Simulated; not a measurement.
# U2O4, r2SCAN: a self-consistent calculation at fixed positions

Program: an electronic-structure code (development build), plane waves with its own PAW datasets. The cell is a known structure type with other elements put in, at an estimated volume. It was generated, and needn't be a real material.

## Input

Lengths are in Å, energies in eV and positions fractional. Keys for the starting density, mixing and convergence are left out.

```yaml
crystal:
  lattice:
    - [2.76776098, 2.76776098, 0.0]
    - [-2.76776098, 2.76776098, 0.0]
    - [0.0, 0.0, 5.53552195]
  atoms:
    - { symbol: U, position: [0.0, 0.0, 0.0], spin: 2.0 }
    - { symbol: U, position: [0.5, 0.5, 0.5], spin: 2.0 }
    - { symbol: O, position: [0.5, 0.0, 0.25] }
    - { symbol: O, position: [0.0, 0.5, 0.75] }
    - { symbol: O, position: [0.5, 0.0, 0.75] }
    - { symbol: O, position: [0.0, 0.5, 0.25] }
kpoints:
  mp_grid: { grid: [5, 5, 3], shift: [0.0, 0.0, 0.5] }
magnetization:
  spin_polarized: true
scf:
  occupations: { method: fermi_dirac, width: 0.0149 }
hamiltonian:
  pseudopotentials: { kind: paw }
  xc: r2scan
basis:
  ecutwfc: 500
```

## Result

- Free energy: -30484.0287 eV per cell, -5080.6715 eV per atom (its zero depends on the PAW datasets)
- Energy extrapolated to zero smearing: -30484.0287 eV per cell
- Valence electrons: 52
- k-points at the start of the run: 38 (the crystal's symmetry wasn't imposed)
- Spin: collinear
- Total spin moment of the cell: about 4.0 μB

Electrons near each atom are the smooth valence density's integral over a sphere (radii in Å: U 1.40, O 0.95). The spheres may overlap, only waves up to 11 Å⁻¹ are summed, and the values aren't ionic charges. The spin moments are the program's own, from other spheres that don't overlap.

| Atom | Electrons | Spin moment, μB |
|---|---|---|
| U 1 | 10.83 | 1.76 |
| U 2 | 10.83 | 1.76 |
| O 3 | 5.74 | -0.03 |
| O 4 | 5.74 | -0.03 |
| O 5 | 5.74 | -0.03 |
| O 6 | 5.74 | -0.03 |

Long-wave Fourier components of the smooth valence density, as the integral over the cell of the density times exp(-iG·r), in electrons:

| h k l | d, Å | Re | Im |
|---|---|---|---|
| 0 1 1 | 3.196 | 12.2 | 0.00 |
| 0 1 -1 | 3.196 | 12.2 | 0.00 |
| 1 0 1 | 3.196 | 12.2 | 0.00 |
| 1 0 -1 | 3.196 | 12.2 | 0.00 |
| 1 1 0 | 2.768 | -7.69 | 0.00 |
| 1 -1 0 | 2.768 | -7.69 | 0.00 |
| 0 0 2 | 2.768 | -7.77 | 0.00 |
| 1 1 1 | 2.476 | 0.06 | 0.00 |
| 1 1 -1 | 2.476 | -0.06 | 0.00 |
| 1 -1 1 | 2.476 | 0.06 | 0.00 |
| 1 -1 -1 | 2.476 | -0.06 | 0.00 |
| 1 0 2 | 2.260 | 0.06 | 0.00 |
| 1 0 -2 | 2.260 | -0.06 | 0.00 |
| 0 2 0 | 1.957 | 15.7 | 0.00 |

This state isn't known to be the ground state. An open f shell has many self-consistent states, and a run often ends in a higher one.
